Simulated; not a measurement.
# Ni2TmYbGe2, PBE: a self-consistent calculation at fixed positions

Program: an electronic-structure code (development build), plane waves with its own PAW datasets. The cell is a crystal's, with a point defect. It was generated, and needn't be a real material.

## Input

Lengths are in Å, energies in eV and positions fractional. Keys for the starting density, mixing and convergence are left out.

```yaml
crystal:
  lattice:
    - [4.106231, 0.01872, 0.002333]
    - [0.01872, 4.130342, 0.014549]
    - [0.004106, 0.025607, 7.261018]
  atoms:
    - { symbol: Ni, position: [0.03365, 0.986212, 0.998828], spin: 2, spin_axis: [-0.19357, -0.89333, -0.40557] }
    - { symbol: Ni, position: [0.582264, 0.557558, 0.010037], spin: 2, spin_axis: [-0.02931, -0.4712, 0.88154] }
    - { symbol: Tm, position: [0.502052, 0.010406, 0.678012], spin: 2, spin_axis: [0.93827, 0.06331, 0.34006] }
    - { symbol: Yb, position: [0.040196, 0.436875, 0.298801], spin: 1, spin_axis: [0.44316, -0.81323, -0.37719] }
    - { symbol: Ge, position: [0.514325, 0.029839, 0.176453] }
    - { symbol: Ge, position: [0.982202, 0.496939, 0.801309] }
kpoints:
  mp_grid: { grid: [5, 4, 3], shift: [0.5, 0.0, 0.5] }
magnetization:
  noncollinear: true
  spin_orbit: false
scf:
  occupations: { method: fermi_dirac }
hamiltonian:
  pseudopotentials: { kind: paw }
  xc: pbe
basis:
  ecutwfc: 420
```

## Result

- Free energy: -46978.9756 eV per cell, -7829.8293 eV per atom (its zero depends on the PAW datasets)
- Energy extrapolated to zero smearing: -46978.7550 eV per cell
- Valence electrons: 111
- k-points at the start of the run: 60
- Spin: spinor wavefunctions
- Total spin moment of the cell: about (0.5, 1.2, -0.1) μB

Electrons near each atom are the smooth valence density's integral over a sphere (radii in Å: Ni 1.38, Tm 1.40, Yb 1.40, Ge 1.40). The spheres may overlap, only waves up to 11 Å⁻¹ are summed, and the values aren't ionic charges. The spin moments are the program's own, under a smooth weight round each atom that overlaps its neighbours', so an atom can show some of a neighbour's spin and they needn't add up to the total.

| Atom | Electrons | Spin moment (x, y, z), μB |
|---|---|---|
| Ni 1 | 17.75 | 0.00, -0.01, 0.00 |
| Ni 2 | 17.80 | 0.00, -0.01, 0.00 |
| Tm 3 | 20.82 | 0.45, 1.23, -0.15 |
| Yb 4 | 22.06 | 0.00, 0.00, 0.00 |
| Ge 5 | 13.24 | 0.00, 0.00, 0.00 |
| Ge 6 | 13.12 | 0.00, 0.00, 0.00 |

Long-wave Fourier components of the smooth valence density, as its integral over the cell times exp(-iG·r), in electrons:

| h k l | d, Å | Re | Im |
|---|---|---|---|
| 0 0 1 | 7.261 | 28.2 | -2.32 |
| 0 1 0 | 4.130 | 1.34 | -4.17 |
| 1 0 0 | 4.106 | 1.89 | 2.11 |
| 0 0 2 | 3.630 | -11.4 | -6.99 |
| 0 1 1 | 3.601 | -7.23 | 21.0 |
| 0 1 -1 | 3.579 | 6.65 | -4.72 |
| 1 0 1 | 3.576 | -1.77 | -5.48 |
| 1 0 -1 | 3.572 | 6.79 | 17.9 |
| 1 1 0 | 2.925 | -28.2 | -11.8 |
| 1 -1 0 | 2.899 | -21.0 | 1.07 |
| 0 1 2 | 2.736 | 7.27 | -18.4 |
| 1 0 2 | 2.721 | -0.08 | 39.8 |
| 1 1 1 | 2.719 | 25.0 | -10.6 |
| 1 0 -2 | 2.718 | -6.53 | -29.0 |

This state isn't known to be the ground state. An open f shell has many self-consistent states, and a run often ends in a higher one.
